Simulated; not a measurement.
# Bi2Ba2S8B2, r2SCAN: a self-consistent calculation at fixed positions

Program: an electronic-structure code (development build), plane waves with its own PAW datasets. The cell is strained, with displaced atoms. It was generated, and needn't be a real material.

## Input

Lengths are in Å, energies in eV and positions fractional. Keys for the starting density, mixing and convergence are left out.

```yaml
crystal:
  lattice:
    - [-0.097875, 6.383814, -0.192386]
    - [7.578908, -3.309352, -0.097961]
    - [1.719512, 0.204256, -7.446126]
  atoms:
    - { symbol: Bi, position: [0.446589, 0.901985, 0.248246] }
    - { symbol: Bi, position: [0.54641, 0.097149, 0.746761] }
    - { symbol: Ba, position: [0.822557, 0.634631, 0.694335] }
    - { symbol: Ba, position: [0.173678, 0.3544, 0.307836] }
    - { symbol: S, position: [0.339851, 0.675954, 0.547697] }
    - { symbol: S, position: [0.65965, 0.319236, 0.45372] }
    - { symbol: S, position: [0.956074, 0.921429, 0.317253] }
    - { symbol: S, position: [0.022114, 0.059873, 0.678673] }
    - { symbol: S, position: [0.602648, 0.718223, 0.072826] }
    - { symbol: S, position: [0.890871, 0.276711, 0.939151] }
    - { symbol: S, position: [0.390268, 0.28928, 0.931751] }
    - { symbol: S, position: [0.115687, 0.719584, 0.074948] }
    - { symbol: B, position: [0.899133, 0.801421, 0.149698] }
    - { symbol: B, position: [0.108663, 0.20934, 0.844644] }
kpoints:
  mp_grid: { grid: [3, 3, 3], shift: [0.5, 0.5, 0.0] }
magnetization:
  spin_polarized: false
scf:
  occupations: { method: gaussian, width: 0.0571 }
  lower_state_search: "off"
hamiltonian:
  pseudopotentials: { kind: paw }
  xc: r2scan
basis:
  ecutwfc: 500
```

## Result

- Free energy: -44325.5437 eV per cell, -3166.1103 eV per atom (its zero depends on the PAW datasets)
- Energy extrapolated to zero smearing: -44325.5437 eV per cell
- Valence electrons: 104
- k-points at the start of the run: 14
- Spin: not polarised

Electrons near each atom are the smooth valence density's integral over a sphere (radii in Å: Bi 1.40, Ba 1.40, S 1.32, B 1.15). The spheres may overlap, only waves up to 11 Å⁻¹ are summed, and the values aren't ionic charges.

| Atom | Electrons |
|---|---|
| Bi 1 | 12.71 |
| Bi 2 | 12.67 |
| Ba 3 | 7.31 |
| Ba 4 | 7.31 |
| S 5 | 5.29 |
| S 6 | 5.32 |
| S 7 | 5.59 |
| S 8 | 5.43 |
| S 9 | 5.46 |
| S 10 | 5.45 |
| S 11 | 5.48 |
| S 12 | 5.46 |
| B 13 | 3.21 |
| B 14 | 3.06 |

Long-wave Fourier components of the smooth valence density, as the integral over the cell of the density times exp(-iG·r), in electrons:

| h k l | d, Å | Re | Im |
|---|---|---|---|
| 0 0 1 | 7.389 | 1.64 | -0.49 |
| 0 1 0 | 7.288 | 13.4 | 0.22 |
| 0 1 1 | 5.997 | 17.5 | -0.18 |
| 1 -1 0 | 5.937 | -9.47 | 0.25 |
| 1 0 0 | 5.745 | -9.03 | -0.21 |
| 1 0 1 | 4.920 | -10.6 | -0.81 |
| 1 -1 -1 | 4.732 | -9.90 | 0.29 |
| 0 1 -1 | 4.638 | -14.7 | 0.36 |
| 1 -1 1 | 4.530 | 11.8 | 0.70 |
| 1 0 -1 | 4.229 | 10.9 | -0.15 |
| 1 -2 0 | 3.950 | -9.72 | 0.17 |
| 1 1 0 | 3.783 | -8.57 | 0.17 |
| 1 -2 -1 | 3.752 | -12.6 | 0.22 |
| 1 1 1 | 3.739 | -13.0 | -0.53 |

This state isn't known to be the ground state.
